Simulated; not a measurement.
# ZrOs, a composed functional: a self-consistent calculation at fixed positions

Program: an electronic-structure code (development build), plane waves with its own PAW datasets. The cell matches entry 1523503 of the Crystallography Open Database, at 1.049 times its volume per atom.

## Input

Lengths are in Å, energies in eV and positions fractional. Keys for the starting density, mixing and convergence are left out.

```yaml
crystal:
  lattice:
    - [3.315833, 0.0, 0.0]
    - [0.0, 3.315833, 0.0]
    - [0.0, 0.0, 3.315833]
  atoms:
    - { symbol: Zr, position: [0.5, 0.5, 0.5] }
    - { symbol: Os, position: [0.0, 0.0, 0.0] }
kpoints:
  mp_grid: { grid: [4, 4, 4], shift: [0, 0, 0] }
magnetization:
  spin_polarized: false
scf:
  occupations: { method: fermi_dirac, width: 0.1084 }
hamiltonian:
  pseudopotentials: { kind: paw }
  xc: { preset: r2scan0, exx: 0.064 }
basis:
  ecutwfc: 500
```

## Result

The hybrid ran on the mesh above. Its free energy and density were then corrected to a 5×5×5 mesh, by adding the change that an r2SCAN run showed between the two meshes.

- Free energy: -15592.7735 eV per cell, -7796.3868 eV per atom (its zero depends on the PAW datasets)
- Valence electrons: 28
- k-points at the start of the run: 10
- Spin: not polarised

Electrons near each atom are the smooth valence density's integral over a sphere (radii in Å: Zr 1.40, Os 1.40). The spheres may overlap, only waves up to 11 Å⁻¹ are summed, and the values aren't ionic charges.

| Atom | Electrons |
|---|---|
| Zr 1 | 10.09 |
| Os 2 | 14.86 |

Long-wave Fourier components of the smooth valence density, as its integral over the cell times exp(-iG·r), in electrons:

| h k l | d, Å | Re | Im |
|---|---|---|---|
| 0 0 1 | 3.316 | 3.47 | 0.00 |
| 0 1 0 | 3.316 | 3.47 | 0.00 |
| 1 0 0 | 3.316 | 3.47 | 0.00 |
| 0 1 1 | 2.345 | 10.8 | 0.00 |
| 0 1 -1 | 2.345 | 10.8 | 0.00 |
| 1 0 1 | 2.345 | 10.8 | 0.00 |
| 1 0 -1 | 2.345 | 10.8 | 0.00 |
| 1 1 0 | 2.345 | 10.8 | 0.00 |
| 1 -1 0 | 2.345 | 10.8 | 0.00 |
| 1 1 1 | 1.914 | 1.73 | 0.00 |
| 1 1 -1 | 1.914 | 1.73 | 0.00 |
| 1 -1 1 | 1.914 | 1.73 | 0.00 |
| 1 -1 -1 | 1.914 | 1.73 | 0.00 |
| 0 0 2 | 1.658 | 5.29 | 0.00 |

This state isn't known to be the ground state.
